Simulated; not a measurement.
# HgSb2O6, r2SCAN: a self-consistent calculation at fixed positions

Program: an electronic-structure code (development build), plane waves with its own PAW datasets. The cell is a known structure type with other elements put in, at an estimated volume. It was generated, and needn't be a real material.

## Input

Lengths are in Å, energies in eV and positions fractional. Keys for the starting density, mixing and convergence are left out.

```yaml
crystal:
  lattice:
    - [4.997127, 0.0, 0.0]
    - [-2.498564, 4.327643, 0.0]
    - [0.0, 0.0, 5.13632]
  atoms:
    - { symbol: Hg, position: [0.0, 0.0, 0.0] }
    - { symbol: Sb, position: [0.3333, 0.6667, 0.5] }
    - { symbol: Sb, position: [0.6667, 0.3333, 0.5] }
    - { symbol: O, position: [0.38, 0.0, 0.2955] }
    - { symbol: O, position: [0.0, 0.38, 0.2955] }
    - { symbol: O, position: [0.62, 0.62, 0.2955] }
    - { symbol: O, position: [0.0, 0.62, 0.7045] }
    - { symbol: O, position: [0.62, 0.0, 0.7045] }
    - { symbol: O, position: [0.38, 0.38, 0.7045] }
kpoints:
  mp_grid: { grid: [4, 4, 4], shift: [0.0, 0.0, 0.0] }
magnetization:
  spin_polarized: false
scf:
  occupations: { method: fermi_dirac }
  lower_state_search: "off"
hamiltonian:
  pseudopotentials: { kind: paw }
  xc: r2scan
basis:
  ecutwfc: 500
```

## Result

- Free energy: -30231.5455 eV per cell, -3359.0606 eV per atom (its zero depends on the PAW datasets)
- Energy extrapolated to zero smearing: -30231.5455 eV per cell
- Valence electrons: 86
- k-points at the start of the run: 24
- Spin: not polarised

Electrons near each atom are the smooth valence density's integral over a sphere (radii in Å: Hg 1.40, Sb 1.40, O 0.95). The spheres may overlap, only waves up to 11 Å⁻¹ are summed, and the values aren't ionic charges.

| Atom | Electrons |
|---|---|
| Hg 1 | 18.27 |
| Sb 2 | 14.99 |
| Sb 3 | 14.99 |
| O 4 | 5.93 |
| O 5 | 5.93 |
| O 6 | 5.93 |
| O 7 | 5.93 |
| O 8 | 5.93 |
| O 9 | 5.93 |

Long-wave Fourier components of the smooth valence density, as its integral over the cell times exp(-iG·r), in electrons:

| h k l | d, Å | Re | Im |
|---|---|---|---|
| 0 0 1 | 5.136 | -16.4 | 0.00 |
| 0 1 0 | 4.328 | -0.26 | 0.00 |
| 1 0 0 | 4.328 | -0.26 | 0.00 |
| 1 -1 0 | 4.328 | -0.27 | 0.00 |
| 1 0 1 | 3.309 | 24.0 | 0.00 |
| 1 0 -1 | 3.309 | 24.0 | 0.00 |
| 0 1 1 | 3.309 | 24.0 | 0.00 |
| 0 1 -1 | 3.309 | 24.0 | 0.00 |
| 1 -1 1 | 3.309 | 24.0 | 0.00 |
| 1 -1 -1 | 3.309 | 24.0 | 0.00 |
| 0 0 2 | 2.568 | 6.01 | 0.00 |
| 1 1 0 | 2.499 | 14.5 | 0.00 |
| 2 -1 0 | 2.499 | 14.5 | 0.00 |
| 1 -2 0 | 2.499 | 14.5 | 0.00 |

This state isn't known to be the ground state.
